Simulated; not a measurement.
# Cd2Ba4, PBE: a self-consistent calculation at fixed positions

Program: an electronic-structure code (development build), plane waves with its own PAW datasets. The cell is strained, with displaced atoms. It was generated, and needn't be a real material.

## Input

Lengths are in Å, energies in eV and positions fractional. Keys for the starting density, mixing and convergence are left out.

```yaml
crystal:
  lattice:
    - [0.178816, 8.805589, 0.044893]
    - [4.503733, 0.089408, -0.055124]
    - [2.394638, 2.206168, -7.738467]
  atoms:
    - { symbol: Cd, position: [0.004342, 0.022424, 0.009398] }
    - { symbol: Cd, position: [0.492979, 0.000897, 0.006063] }
    - { symbol: Ba, position: [0.201074, 0.382794, 0.24957] }
    - { symbol: Ba, position: [0.686027, 0.378707, 0.28918] }
    - { symbol: Ba, position: [0.311534, 0.684587, 0.732568] }
    - { symbol: Ba, position: [0.810819, 0.642872, 0.759926] }
kpoints:
  mp_grid: { grid: [2, 4, 3], shift: [0.0, 0.5, 0.5] }
magnetization:
  spin_polarized: false
scf:
  occupations: { method: methfessel_paxton, width: 0.0199 }
  lower_state_search: "off"
hamiltonian:
  pseudopotentials: { kind: paw }
  xc: pbe
basis:
  ecutwfc: 420
```

## Result

- Free energy: -40308.3156 eV per cell, -6718.0526 eV per atom (its zero depends on the PAW datasets)
- Energy extrapolated to zero smearing: -40308.3156 eV per cell
- Valence electrons: 80
- k-points at the start of the run: 12
- Spin: not polarised

Electrons near each atom are the smooth valence density's integral over a sphere (radii in Å: Cd 1.40, Ba 1.40). The spheres may overlap, only waves up to 11 Å⁻¹ are summed, and the values aren't ionic charges.

| Atom | Electrons |
|---|---|
| Cd 1 | 18.67 |
| Cd 2 | 18.68 |
| Ba 3 | 7.33 |
| Ba 4 | 7.32 |
| Ba 5 | 7.33 |
| Ba 6 | 7.32 |

Long-wave Fourier components of the smooth valence density, as its integral over the cell times exp(-iG·r), in electrons:

| h k l | d, Å | Re | Im |
|---|---|---|---|
| 1 0 0 | 8.488 | -0.78 | -1.63 |
| 0 0 1 | 7.720 | 35.1 | -1.64 |
| 1 0 1 | 6.653 | 0.65 | -1.65 |
| 1 0 -1 | 5.082 | 1.51 | -1.78 |
| 0 1 1 | 4.350 | 16.4 | -0.95 |
| 0 1 0 | 4.291 | 18.6 | -0.51 |
| 2 0 0 | 4.244 | 16.3 | 1.05 |
| 2 0 1 | 4.219 | 18.9 | 0.06 |
| 1 1 1 | 4.048 | -0.46 | -3.11 |
| 1 0 2 | 3.926 | -3.71 | -1.42 |
| 1 -1 0 | 3.897 | -0.76 | 0.12 |
| 0 0 2 | 3.860 | 12.0 | -1.18 |
| 1 1 0 | 3.765 | 0.24 | -3.90 |
| 1 -1 -1 | 3.715 | -0.02 | 3.02 |

This state isn't known to be the ground state.
